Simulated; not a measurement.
# GaHVBa, HSE06: a self-consistent calculation at fixed positions

Program: an electronic-structure code (development build), plane waves with its own PAW datasets. The cell is a known structure type with other elements put in, at an estimated volume. It was generated, and needn't be a real material.

## Input

Lengths are in Å, energies in eV and positions fractional. Keys for the starting density, mixing and convergence are left out.

```yaml
crystal:
  lattice:
    - [4.38290301, 0.0, 0.0]
    - [-2.19145201, 3.79570621, 0.0]
    - [0.0, 0.0, 5.17931737]
  atoms:
    - { symbol: Ga, position: [0.6667, 0.3333, 0.5877] }
    - { symbol: H, position: [0.6667, 0.3333, 0.9092] }
    - { symbol: V, position: [0.3333, 0.6667, 0.4594], spin: 2.0 }
    - { symbol: Ba, position: [0.0, 0.0, 0.0] }
kpoints:
  mp_grid: { grid: [3, 3, 2], shift: [0, 0, 0] }
magnetization:
  spin_polarized: true
scf:
  occupations: { method: fermi_dirac }
hamiltonian:
  pseudopotentials: { kind: paw }
  xc: hse06
basis:
  ecutwfc: 420
```

## Result

The hybrid ran on the mesh above. Its free energy and density were then corrected to a 5×5×4 mesh, by adding the change that a PBE run showed between the two meshes.

- Free energy: -12664.2363 eV per cell, -3166.0591 eV per atom (its zero depends on the PAW datasets)
- Valence electrons: 37
- k-points at the start of the run: 8
- Spin: collinear
- Total spin moment of the cell: about 4.4 μB

Electrons near each atom are the smooth valence density's integral over a sphere (radii in Å: Ga 1.40, H 0.66, V 1.40, Ba 1.40). The spheres may overlap, only waves up to 11 Å⁻¹ are summed, and the values aren't ionic charges. The spin moments are the program's own, from other spheres that don't overlap.

| Atom | Electrons | Spin moment, μB |
|---|---|---|
| Ga 1 | 12.23 | 0.01 |
| H 2 | 0.69 | 0.02 |
| V 3 | 11.95 | 2.87 |
| Ba 4 | 7.40 | 0.08 |

Long-wave Fourier components of the smooth valence density, as its integral over the cell times exp(-iG·r), in electrons:

| h k l | d, Å | Re | Im |
|---|---|---|---|
| 0 0 1 | 5.179 | -13.0 | 3.69 |
| 1 -1 0 | 3.796 | -5.48 | -1.22 |
| 1 0 0 | 3.796 | -5.42 | 1.17 |
| 0 1 0 | 3.796 | -5.42 | -1.17 |
| 1 -1 1 | 3.062 | 17.6 | -2.32 |
| 1 -1 -1 | 3.062 | 4.92 | 0.68 |
| 0 1 1 | 3.062 | 17.6 | -2.39 |
| 0 1 -1 | 3.062 | 4.86 | 0.67 |
| 1 0 1 | 3.062 | 4.86 | -0.67 |
| 1 0 -1 | 3.062 | 17.6 | 2.39 |
| 0 0 2 | 2.590 | 13.2 | -3.21 |
| 1 -2 0 | 2.192 | 15.9 | -0.01 |
| 2 -1 0 | 2.192 | 15.9 | -0.01 |
| 1 1 0 | 2.192 | 15.9 | 0.00 |

This state isn't known to be the ground state.
